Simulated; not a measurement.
# Ta2O5, r2SCAN: a self-consistent calculation at fixed positions

Program: an electronic-structure code (development build), plane waves with its own PAW datasets. The cell is strained, with displaced atoms. It was generated, and needn't be a real material.

## Input

Lengths are in Å, energies in eV and positions fractional. Keys for the starting density, mixing and convergence are left out.

```yaml
crystal:
  lattice:
    - [2.6299387, 2.3879013, -0.00280574]
    - [2.57245053, -2.32397689, -0.0014087]
    - [1.82472378, 0.02401935, -5.58784074]
  atoms:
    - { symbol: Ta, position: [0.19327091, 0.19934356, 0.74858038] }
    - { symbol: Ta, position: [0.78903069, 0.82489788, 0.26693242] }
    - { symbol: O, position: [0.34493147, 0.00538113, 0.06121891] }
    - { symbol: O, position: [0.97035769, 0.63312397, 0.94405719] }
    - { symbol: O, position: [0.78828257, 0.4040489, 0.68517918] }
    - { symbol: O, position: [0.57451078, 0.20815226, 0.3299562] }
    - { symbol: O, position: [0.20613351, 0.7934181, 0.5021623] }
kpoints:
  mp_grid: { grid: [5, 5, 3], shift: [0.5, 0.0, 0.5] }
magnetization:
  spin_polarized: false
scf:
  occupations: { method: fermi_dirac }
  lower_state_search: "off"
hamiltonian:
  pseudopotentials: { kind: paw }
  xc: r2scan
basis:
  ecutwfc: 500
```

## Result

- Free energy: -22730.2889 eV per cell, -3247.1841 eV per atom (its zero depends on the PAW datasets)
- Energy extrapolated to zero smearing: -22730.2880 eV per cell
- Valence electrons: 56
- k-points at the start of the run: 38
- Spin: not polarised

Electrons near each atom are the smooth valence density's integral over a sphere (radii in Å: Ta 1.40, O 0.95). The spheres may overlap, only waves up to 11 Å⁻¹ are summed, and the values aren't ionic charges.

| Atom | Electrons |
|---|---|
| Ta 1 | 12.36 |
| Ta 2 | 12.64 |
| O 3 | 5.85 |
| O 4 | 5.83 |
| O 5 | 6.10 |
| O 6 | 6.25 |
| O 7 | 5.85 |

Long-wave Fourier components of the smooth valence density, as its integral over the cell times exp(-iG·r), in electrons:

| h k l | d, Å | Re | Im |
|---|---|---|---|
| 0 0 1 | 5.586 | -1.09 | 0.21 |
| 1 0 0 | 3.450 | 4.63 | -0.71 |
| 0 1 0 | 3.372 | 5.72 | 0.33 |
| 1 0 1 | 3.271 | 11.2 | 6.35 |
| 0 1 1 | 3.202 | 10.5 | -7.16 |
| 0 0 2 | 2.793 | -6.24 | 1.31 |
| 1 0 -1 | 2.686 | -5.44 | -8.74 |
| 0 1 -1 | 2.649 | -7.12 | 8.58 |
| 1 1 1 | 2.576 | 1.83 | -1.20 |
| 1 1 0 | 2.471 | -7.00 | -0.42 |
| 1 0 2 | 2.447 | -2.09 | -8.76 |
| 0 1 2 | 2.417 | -1.66 | 9.07 |
| 1 -1 0 | 2.355 | -3.22 | -12.3 |
| 1 1 2 | 2.226 | -4.17 | -1.50 |

This state isn't known to be the ground state.
